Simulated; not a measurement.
# EuSi2Al2Be, PBE: a self-consistent calculation at fixed positions

Program: an electronic-structure code (development build), plane waves with its own PAW datasets. The cell is a crystal's, with a point defect. It was generated, and needn't be a real material.

## Input

Lengths are in Å, energies in eV and positions fractional. Keys for the starting density, mixing and convergence are left out.

```yaml
crystal:
  lattice:
    - [2.10539, 3.681849, 0.015144]
    - [-2.152149, 3.708845, -0.025747]
    - [0.070994, -0.010628, 7.427747]
  atoms:
    - { symbol: Eu, position: [0.984534, 0.009511, 0.015338] }
    - { symbol: Si, position: [0.33915, 0.336139, 0.260962] }
    - { symbol: Si, position: [0.661824, 0.676058, 0.739195] }
    - { symbol: Al, position: [0.321082, 0.350395, 0.639806] }
    - { symbol: Al, position: [0.653396, 0.669621, 0.374132] }
    - { symbol: Be, position: [0.92878, 0.894384, 0.583987] }
kpoints:
  mp_grid: { grid: [5, 5, 3], shift: [0.5, 0.0, 0.5] }
magnetization:
  spin_polarized: true
scf:
  occupations: { method: fermi_dirac }
hamiltonian:
  pseudopotentials: { kind: paw }
  xc: pbe
basis:
  ecutwfc: 420
```

## Result

- Free energy: -11205.6452 eV per cell, -1867.6075 eV per atom (its zero depends on the PAW datasets)
- Energy extrapolated to zero smearing: -11205.5900 eV per cell
- Valence electrons: 33
- k-points at the start of the run: 38
- Spin: collinear
- Total spin moment of the cell: about 7.1 μB

Electrons near each atom are the smooth valence density's integral over a sphere (radii in Å: Eu 1.40, Si 1.40, Al 1.40, Be 1.31). The spheres may overlap, only waves up to 11 Å⁻¹ are summed, and the values aren't ionic charges. The spin moments are the program's own, from other spheres that don't overlap.

| Atom | Electrons | Spin moment, μB |
|---|---|---|
| Eu 1 | 14.80 | 6.71 |
| Si 2 | 3.29 | 0.00 |
| Si 3 | 3.43 | -0.01 |
| Al 4 | 2.29 | 0.00 |
| Al 5 | 2.07 | 0.00 |
| Be 6 | 2.07 | 0.01 |

Long-wave Fourier components of the smooth valence density, as its integral over the cell times exp(-iG·r), in electrons:

| h k l | d, Å | Re | Im |
|---|---|---|---|
| 0 0 1 | 7.427 | 10.1 | -0.48 |
| 0 0 2 | 3.713 | 7.88 | -3.03 |
| 0 1 0 | 3.709 | 9.31 | 0.03 |
| 1 1 0 | 3.695 | 9.11 | 1.37 |
| 1 0 0 | 3.669 | 9.29 | 1.42 |
| 0 1 -1 | 3.342 | 12.6 | -0.43 |
| 1 1 -1 | 3.312 | 9.56 | 0.80 |
| 1 0 1 | 3.309 | 8.88 | 0.14 |
| 1 1 1 | 3.305 | 11.9 | -1.17 |
| 0 1 1 | 3.295 | 8.64 | -1.82 |
| 1 0 -1 | 3.270 | 11.8 | 1.32 |
| 0 1 -2 | 2.648 | 9.26 | 1.45 |
| 1 0 2 | 2.630 | 9.33 | -1.04 |
| 1 1 -2 | 2.623 | 8.38 | 2.13 |

This state isn't known to be the ground state.
